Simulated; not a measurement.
# O3LaV, PBE with spin-orbit coupling: a self-consistent calculation at fixed positions

Program: an electronic-structure code (development build), plane waves with its own PAW datasets. The cell is strained, with displaced atoms. It was generated, and needn't be a real material.

## Input

Lengths are in Å, energies in eV and positions fractional. Keys for the starting density, mixing and convergence are left out.

```yaml
crystal:
  lattice:
    - [3.880074, 0.020961, 0.049162]
    - [0.020961, 3.774677, -0.003099]
    - [0.049162, -0.003099, 3.92691]
  atoms:
    - { symbol: O, position: [0.507207, 0.489759, 0.999632] }
    - { symbol: O, position: [0.001595, 0.500241, 0.500295] }
    - { symbol: O, position: [0.486754, 0.000523, 0.495735] }
    - { symbol: La, position: [0.005294, 0.012438, 0.993475] }
    - { symbol: V, position: [0.50305, 0.497484, 0.49434], spin: 2, spin_axis: [0.99991, 0.0054, 0.01267] }
kpoints:
  mp_grid: { grid: [5, 5, 5], shift: [0.0, 0.5, 0.0] }
magnetization:
  noncollinear: true
  spin_orbit: true
scf:
  occupations: { method: gaussian, width: 0.0233 }
hamiltonian:
  pseudopotentials: { kind: paw_fr }
  xc: pbe
basis:
  ecutwfc: 420
```

## Result

- Free energy: -10876.9551 eV per cell, -2175.3910 eV per atom (its zero depends on the PAW datasets)
- Energy extrapolated to zero smearing: -10876.9549 eV per cell
- Valence electrons: 42
- k-points at the start of the run: 125
- Spin: spinor wavefunctions
- Total spin moment of the cell: about (1.6, 0.0, 0.0) μB

Electrons near each atom are the smooth valence density's integral over a sphere (radii in Å: O 0.95, La 1.40, V 1.40). The spheres may overlap, only waves up to 11 Å⁻¹ are summed, and the values aren't ionic charges. The spin moments are the program's own, under a smooth weight round each atom that overlaps its neighbours', so an atom can show some of a neighbour's spin and they needn't add up to the total.

| Atom | Electrons | Spin moment (x, y, z), μB |
|---|---|---|
| O 1 | 5.75 | 0.19, 0.00, 0.00 |
| O 2 | 5.75 | 0.17, 0.00, 0.00 |
| O 3 | 5.78 | 0.18, 0.00, 0.00 |
| La 4 | 8.17 | 0.07, 0.00, 0.00 |
| V 5 | 13.62 | 1.21, 0.01, 0.01 |

Long-wave Fourier components of the smooth valence density, as the integral over the cell of the density times exp(-iG·r), in electrons:

| h k l | d, Å | Re | Im |
|---|---|---|---|
| 0 0 1 | 3.926 | -9.03 | -0.22 |
| 1 0 0 | 3.879 | -9.03 | -0.25 |
| 0 1 0 | 3.775 | -9.05 | -0.93 |
| 1 0 1 | 2.795 | 7.11 | 0.87 |
| 1 0 -1 | 2.725 | 6.86 | -0.20 |
| 0 1 -1 | 2.723 | 6.86 | -0.69 |
| 1 1 0 | 2.720 | 6.87 | -0.61 |
| 0 1 1 | 2.719 | 6.86 | -0.13 |
| 1 -1 0 | 2.690 | 6.75 | -0.91 |
| 1 1 1 | 2.253 | 6.23 | 0.04 |
| 1 -1 1 | 2.239 | 6.12 | 0.16 |
| 1 1 -1 | 2.219 | 6.04 | 0.15 |
| 1 -1 -1 | 2.200 | 5.96 | 0.26 |
| 0 0 2 | 1.963 | 15.7 | 0.66 |

A later search on this cell and these settings reached a state 3.7 meV per atom lower, so the state above isn't the ground state.
